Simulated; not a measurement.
# LaAg4Ta8, PBE: a self-consistent calculation at fixed positions

Program: an electronic-structure code (development build), plane waves with its own PAW datasets. The cell is a known structure type with other elements put in, at an estimated volume. It was generated, and needn't be a real material.

## Input

Lengths are in Å, energies in eV and positions fractional. Keys for the starting density, mixing and convergence are left out.

```yaml
crystal:
  lattice:
    - [0.0, 0.0, 5.232342]
    - [4.456619, -4.456619, 2.616171]
    - [4.456619, 4.456619, -2.616171]
  atoms:
    - { symbol: La, position: [0.0, 0.0, 0.0] }
    - { symbol: Ag, position: [0.5, 0.0, 0.5] }
    - { symbol: Ag, position: [0.5, 0.5, 0.0] }
    - { symbol: Ag, position: [0.0, 0.0, 0.5] }
    - { symbol: Ag, position: [0.0, 0.5, 0.0] }
    - { symbol: Ta, position: [0.0, 0.34717, 0.34717] }
    - { symbol: Ta, position: [0.34717, 0.65283, 0.34717] }
    - { symbol: Ta, position: [0.0, 0.65283, 0.65283] }
    - { symbol: Ta, position: [0.65283, 0.34717, 0.65283] }
    - { symbol: Ta, position: [0.5, 0.78803, 0.78803] }
    - { symbol: Ta, position: [0.28803, 0.21197, 0.78803] }
    - { symbol: Ta, position: [0.5, 0.21197, 0.21197] }
    - { symbol: Ta, position: [0.71197, 0.78803, 0.21197] }
kpoints:
  mp_grid: { grid: [4, 3, 3], shift: [0.0, 0.5, 0.5] }
magnetization:
  spin_polarized: false
scf:
  occupations: { method: gaussian, width: 0.0479 }
  lower_state_search: "off"
hamiltonian:
  pseudopotentials: { kind: paw }
  xc: pbe
basis:
  ecutwfc: 420
```

## Result

- Free energy: -116058.8063 eV per cell, -8927.6005 eV per atom (its zero depends on the PAW datasets)
- Energy extrapolated to zero smearing: -116058.7952 eV per cell
- Valence electrons: 191
- k-points at the start of the run: 14
- Spin: not polarised

Electrons near each atom are the smooth valence density's integral over a sphere (radii in Å: La 1.40, Ag 1.40, Ta 1.40). The spheres may overlap, only waves up to 11 Å⁻¹ are summed, and the values aren't ionic charges.

| Atom | Electrons |
|---|---|
| La 1 | 8.56 |
| Ag 2 | 18.92 |
| Ag 3 | 18.92 |
| Ag 4 | 18.92 |
| Ag 5 | 18.92 |
| Ta 6 | 11.44 |
| Ta 7 | 11.44 |
| Ta 8 | 11.44 |
| Ta 9 | 11.44 |
| Ta 10 | 11.77 |
| Ta 11 | 11.77 |
| Ta 12 | 11.77 |
| Ta 13 | 11.77 |

Long-wave Fourier components of the smooth valence density, as its integral over the cell times exp(-iG·r), in electrons:

| h k l | d, Å | Re | Im |
|---|---|---|---|
| 0 0 1 | 6.303 | -6.25 | 0.00 |
| 0 1 0 | 6.303 | -6.25 | 0.00 |
| 1 0 0 | 4.512 | -8.52 | 0.00 |
| 1 0 -1 | 4.512 | -8.52 | 0.00 |
| 1 1 0 | 4.512 | -8.52 | 0.00 |
| 1 1 -1 | 4.512 | -8.52 | 0.00 |
| 0 1 1 | 4.457 | -40.9 | 0.00 |
| 0 1 -1 | 4.457 | -40.9 | 0.00 |
| 1 0 1 | 3.171 | 0.85 | 0.00 |
| 1 0 -2 | 3.171 | 0.85 | 0.00 |
| 1 1 1 | 3.171 | 0.85 | 0.00 |
| 1 1 -2 | 3.171 | 0.85 | 0.00 |
| 1 2 0 | 3.171 | 0.85 | 0.00 |
| 1 2 -1 | 3.171 | 0.85 | 0.00 |

This state isn't known to be the ground state.
